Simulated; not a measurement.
# Se2K2Cu2, PBE: a self-consistent calculation at fixed positions

Program: an electronic-structure code (development build), plane waves with its own PAW datasets. The cell is strained, with displaced atoms. It was generated, and needn't be a real material.

## Input

Lengths are in Å, energies in eV and positions fractional. Keys for the starting density, mixing and convergence are left out.

```yaml
crystal:
  lattice:
    - [4.184548, 0.071247, 0.040265]
    - [-2.030572, 3.609343, 0.006756]
    - [0.091897, 0.07086, 9.553608]
  atoms:
    - { symbol: Se, position: [0.336746, 0.665972, 0.248297] }
    - { symbol: Se, position: [0.632743, 0.300632, 0.750002] }
    - { symbol: K, position: [0.00969, 0.005987, 0.006518] }
    - { symbol: K, position: [0.017563, 0.010758, 0.489174] }
    - { symbol: Cu, position: [0.303578, 0.658055, 0.755755] }
    - { symbol: Cu, position: [0.692573, 0.346723, 0.25517] }
kpoints:
  mp_grid: { grid: [5, 5, 2], shift: [0.5, 0.0, 0.5] }
magnetization:
  spin_polarized: false
scf:
  occupations: { method: fermi_dirac, width: 0.1111 }
  lower_state_search: "off"
hamiltonian:
  pseudopotentials: { kind: paw }
  xc: pbe
basis:
  ecutwfc: 420
```

## Result

- Free energy: -27268.0800 eV per cell, -4544.6800 eV per atom (its zero depends on the PAW datasets)
- Energy extrapolated to zero smearing: -27268.0789 eV per cell
- Valence electrons: 88
- k-points at the start of the run: 25
- Spin: not polarised

Electrons near each atom are the smooth valence density's integral over a sphere (radii in Å: Se 1.40, K 1.40, Cu 1.40). The spheres may overlap, only waves up to 11 Å⁻¹ are summed, and the values aren't ionic charges.

| Atom | Electrons |
|---|---|
| Se 1 | 15.15 |
| Se 2 | 15.12 |
| K 3 | 7.85 |
| K 4 | 7.85 |
| Cu 5 | 18.55 |
| Cu 6 | 18.55 |

Long-wave Fourier components of the smooth valence density, as the integral over the cell of the density times exp(-iG·r), in electrons:

| h k l | d, Å | Re | Im |
|---|---|---|---|
| 0 0 1 | 9.552 | 0.25 | -0.88 |
| 0 0 2 | 4.776 | -47.5 | 2.41 |
| 1 0 0 | 3.681 | -13.6 | -2.56 |
| 0 1 0 | 3.643 | -15.8 | -1.40 |
| 1 -1 0 | 3.575 | -18.5 | -0.77 |
| 1 0 1 | 3.463 | 9.91 | -2.93 |
| 0 1 1 | 3.420 | -4.14 | 3.20 |
| 1 0 -1 | 3.408 | -10.0 | 1.25 |
| 0 1 -1 | 3.388 | 4.04 | -0.88 |
| 1 -1 1 | 3.359 | -4.33 | -0.39 |
| 1 -1 -1 | 3.339 | 4.14 | 2.52 |
| 0 0 3 | 3.184 | -0.45 | -1.70 |
| 1 0 2 | 2.950 | 32.5 | 0.21 |
| 0 1 2 | 2.917 | 34.7 | -0.56 |

This state isn't known to be the ground state.
